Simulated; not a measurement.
# Pd, PBE: a self-consistent calculation at fixed positions

Program: an electronic-structure code (development build), plane waves with its own PAW datasets. The system is an isolated atom, molecule or cluster in a periodic box.

## Input

Lengths are in Å, energies in eV and positions fractional. Keys for the starting density, mixing and convergence are left out.

```yaml
crystal:
  lattice:
    - [9.902399, 0.0, 0.0]
    - [0.0, 11.431511, 0.0]
    - [0.0, 0.0, 10.349966]
  atoms:
    - { symbol: Pd, position: [0.526777, 0.824456, 0.693694] }
kpoints:
  mp_grid: { grid: [1, 1, 1], shift: [0.0, 0.0, 0.0] }
magnetization:
  spin_polarized: false
scf:
  occupations: { method: gaussian, width: 0.1542 }
  lower_state_search: "off"
hamiltonian:
  pseudopotentials: { kind: paw }
  xc: pbe
basis:
  ecutwfc: 420
```

## Result

- Free energy: -6969.1381 eV per cell, -6969.1381 eV per atom (its zero depends on the PAW datasets)
- Energy extrapolated to zero smearing: -6969.1373 eV per cell
- Valence electrons: 18
- k-points at the start of the run: 1
- Spin: not polarised

Electrons near each atom are the smooth valence density's integral over a sphere (radii in Å: Pd 1.40). The spheres may overlap, only waves up to 11 Å⁻¹ are summed, and the values aren't ionic charges.

| Atom | Electrons |
|---|---|
| Pd 1 | 17.00 |

Long-wave Fourier components of the smooth valence density, as its integral over the cell times exp(-iG·r), in electrons:

| h k l | d, Å | Re | Im |
|---|---|---|---|
| 0 1 0 | 11.431 | 7.85 | 15.5 |
| 0 0 1 | 10.350 | -6.00 | 16.2 |
| 1 0 0 | 9.902 | -17.0 | 2.89 |
| 0 1 1 | 7.673 | -16.6 | 1.91 |
| 0 1 -1 | 7.673 | 11.4 | -12.3 |
| 1 1 0 | 7.485 | -9.92 | -13.4 |
| 1 -1 0 | 7.485 | -4.93 | 16.0 |
| 1 0 1 | 7.155 | 3.06 | -16.3 |
| 1 0 -1 | 7.155 | 8.27 | 14.4 |
| 1 1 1 | 6.065 | 15.4 | -4.48 |
| 1 1 -1 | 6.065 | -8.83 | 13.4 |
| 1 -1 1 | 6.065 | -12.8 | -9.78 |
| 1 -1 -1 | 6.065 | 16.1 | -0.87 |
| 0 2 0 | 5.716 | -9.42 | 12.8 |

This state isn't known to be the ground state.
